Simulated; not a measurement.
# Hg2Cl2, PBE: a self-consistent calculation at fixed positions

Program: an electronic-structure code (development build), plane waves with its own PAW datasets. The cell is a known structure type with other elements put in, then strained and with its atoms displaced. It was generated, and needn't be a real material.

## Input

Lengths are in Å, energies in eV and positions fractional. Keys for the starting density, mixing and convergence are left out.

```yaml
crystal:
  lattice:
    - [-0.048388, 4.576605, 0.067195]
    - [4.554035, -0.048388, 0.103003]
    - [2.12707, 2.182072, -5.339998]
  atoms:
    - { symbol: Hg, position: [0.14813, 0.118076, 0.740618] }
    - { symbol: Hg, position: [0.924349, 0.87975, 0.216946] }
    - { symbol: Cl, position: [0.323207, 0.326073, 0.318052] }
    - { symbol: Cl, position: [0.68443, 0.669357, 0.6741] }
kpoints:
  mp_grid: { grid: [4, 4, 4], shift: [0.0, 0.0, 0.5] }
magnetization:
  spin_polarized: false
scf:
  occupations: { method: fermi_dirac }
  lower_state_search: "off"
hamiltonian:
  pseudopotentials: { kind: paw }
  xc: pbe
basis:
  ecutwfc: 420
```

## Result

- Free energy: -29787.9845 eV per cell, -7446.9961 eV per atom (its zero depends on the PAW datasets)
- Energy extrapolated to zero smearing: -29787.9845 eV per cell
- Valence electrons: 54
- k-points at the start of the run: 32
- Spin: not polarised

Electrons near each atom are the smooth valence density's integral over a sphere (radii in Å: Hg 1.40, Cl 1.28). The spheres may overlap, only waves up to 11 Å⁻¹ are summed, and the values aren't ionic charges.

| Atom | Electrons |
|---|---|
| Hg 1 | 18.61 |
| Hg 2 | 18.53 |
| Cl 3 | 6.26 |
| Cl 4 | 6.18 |

Long-wave Fourier components of the smooth valence density, as the integral over the cell of the density times exp(-iG·r), in electrons:

| h k l | d, Å | Re | Im |
|---|---|---|---|
| 0 0 1 | 5.419 | -2.38 | 0.24 |
| 0 1 0 | 4.266 | 18.1 | 0.11 |
| 1 0 0 | 4.261 | 18.9 | -5.22 |
| 1 0 1 | 4.169 | 15.3 | -2.05 |
| 0 1 1 | 4.127 | 16.5 | 2.90 |
| 1 -1 0 | 3.262 | 33.7 | -6.48 |
| 1 1 1 | 3.190 | 33.5 | -2.18 |
| 0 1 -1 | 2.895 | -8.18 | 1.84 |
| 1 0 -1 | 2.878 | -6.52 | 4.66 |
| 1 1 0 | 2.816 | -0.99 | -0.60 |
| 1 -1 1 | 2.809 | -1.69 | -0.07 |
| 1 0 2 | 2.794 | -9.14 | -0.46 |
| 1 -1 -1 | 2.781 | -0.34 | -0.86 |
| 0 1 2 | 2.768 | -7.72 | -3.51 |

This state isn't known to be the ground state.
